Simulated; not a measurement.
# Sn2Ti, r2SCANh: a self-consistent calculation at fixed positions

Program: an electronic-structure code (development build), plane waves with its own PAW datasets. The cell is a known structure type with other elements put in, then strained and with its atoms displaced. It was generated, and needn't be a real material.

## Input

Lengths are in Å, energies in eV and positions fractional. Keys for the starting density, mixing and convergence are left out.

```yaml
crystal:
  lattice:
    - [0.000434, 3.632436, 0.00139]
    - [3.64649, 0.000434, 0.002952]
    - [1.819821, 1.81472, -4.479763]
  atoms:
    - { symbol: Sn, position: [0.371826, 0.345664, 0.329305] }
    - { symbol: Sn, position: [0.627808, 0.61524, 0.749675] }
    - { symbol: Ti, position: [0.009177, 0.026357, 0.967251], spin: 1.0 }
kpoints:
  mp_grid: { grid: [3, 3, 2], shift: [0, 0, 0] }
magnetization:
  spin_polarized: true
scf:
  occupations: { method: fermi_dirac }
hamiltonian:
  pseudopotentials: { kind: paw }
  xc: r2scanh
basis:
  ecutwfc: 500
```

## Result

The hybrid ran on the mesh above. Its free energy and density were then corrected to a 5×5×4 mesh, by adding the change that an r2SCAN run showed between the two meshes.

- Free energy: -14580.4938 eV per cell, -4860.1646 eV per atom (its zero depends on the PAW datasets)
- Valence electrons: 40
- k-points at the start of the run: 10
- Spin: collinear
- Total spin moment of the cell: about 0.1 μB

Electrons near each atom are the smooth valence density's integral over a sphere (radii in Å: Sn 1.40, Ti 1.40). The spheres may overlap, only waves up to 11 Å⁻¹ are summed, and the values aren't ionic charges. The spin moments are the program's own, from other spheres that don't overlap.

| Atom | Electrons | Spin moment, μB |
|---|---|---|
| Sn 1 | 12.42 | -0.01 |
| Sn 2 | 12.57 | -0.01 |
| Ti 3 | 10.92 | 0.26 |

Long-wave Fourier components of the smooth valence density, as its integral over the cell times exp(-iG·r), in electrons:

| h k l | d, Å | Re | Im |
|---|---|---|---|
| 0 0 1 | 4.482 | 4.03 | 3.28 |
| 0 1 0 | 3.380 | -3.98 | -2.80 |
| 0 1 1 | 3.376 | -2.08 | 1.60 |
| 1 0 0 | 3.367 | -4.53 | -0.48 |
| 1 0 1 | 3.366 | -1.31 | 3.52 |
| 1 1 1 | 2.574 | 20.0 | -1.83 |
| 1 -1 0 | 2.573 | 20.2 | -1.02 |
| 0 1 -1 | 2.313 | 15.6 | 1.98 |
| 0 1 2 | 2.309 | 16.4 | -2.90 |
| 1 0 -1 | 2.308 | 15.9 | 1.20 |
| 1 0 2 | 2.307 | 15.8 | -3.70 |
| 0 0 2 | 2.241 | -4.28 | 7.23 |
| 1 1 0 | 2.234 | 4.33 | -1.35 |
| 1 -1 1 | 2.232 | 1.93 | 2.94 |

This state isn't known to be the ground state.
